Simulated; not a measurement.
# YbSi2Pd2, r2SCAN: a self-consistent calculation at fixed positions

Program: an electronic-structure code (development build), plane waves with its own PAW datasets. The cell is a known structure type with other elements put in, at an estimated volume. It was generated, and needn't be a real material.

## Input

Lengths are in Å, energies in eV and positions fractional. Keys for the starting density, mixing and convergence are left out.

```yaml
crystal:
  lattice:
    - [0.0, 4.045864, 0.0]
    - [4.045864, 0.0, 0.0]
    - [2.022932, 2.022932, -4.790536]
  atoms:
    - { symbol: Yb, position: [0.0, 0.0, 0.0] }
    - { symbol: Si, position: [0.39, 0.39, 0.22] }
    - { symbol: Si, position: [0.61, 0.61, 0.78] }
    - { symbol: Pd, position: [0.75, 0.25, 0.5] }
    - { symbol: Pd, position: [0.25, 0.75, 0.5] }
kpoints:
  mp_grid: { grid: [5, 5, 4], shift: [0.0, 0.0, 0.0] }
magnetization:
  spin_polarized: false
scf:
  occupations: { method: fermi_dirac }
  lower_state_search: standard
hamiltonian:
  pseudopotentials: { kind: paw }
  xc: r2scan
basis:
  ecutwfc: 500
```

## Result

- Free energy: -29059.5904 eV per cell, -5811.9181 eV per atom (its zero depends on the PAW datasets)
- Energy extrapolated to zero smearing: -29059.5079 eV per cell
- Valence electrons: 68
- k-points at the start of the run: 33
- Spin: not polarised

Electrons near each atom are the smooth valence density's integral over a sphere (radii in Å: Yb 1.40, Si 1.40, Pd 1.40). The spheres may overlap, only waves up to 11 Å⁻¹ are summed, and the values aren't ionic charges.

| Atom | Electrons |
|---|---|
| Yb 1 | 22.09 |
| Si 2 | 4.02 |
| Si 3 | 4.02 |
| Pd 4 | 17.69 |
| Pd 5 | 17.69 |

Long-wave Fourier components of the smooth valence density, as its integral over the cell times exp(-iG·r), in electrons:

| h k l | d, Å | Re | Im |
|---|---|---|---|
| 0 0 1 | 4.790 | -8.86 | 0.00 |
| 0 1 0 | 3.727 | 15.6 | 0.00 |
| 0 1 1 | 3.727 | 15.6 | 0.00 |
| 1 0 0 | 3.727 | 15.6 | 0.00 |
| 1 0 1 | 3.727 | 15.6 | 0.00 |
| 1 1 1 | 2.861 | -4.62 | 0.00 |
| 1 -1 0 | 2.861 | -4.61 | 0.00 |
| 0 1 2 | 2.507 | 15.0 | 0.00 |
| 0 1 -1 | 2.507 | 15.0 | 0.00 |
| 1 0 2 | 2.507 | 15.0 | 0.00 |
| 1 0 -1 | 2.507 | 15.0 | 0.00 |
| 1 1 0 | 2.456 | 33.8 | 0.00 |
| 1 1 2 | 2.456 | 33.8 | 0.00 |
| 1 -1 1 | 2.456 | 33.9 | 0.00 |

This state isn't known to be the ground state.
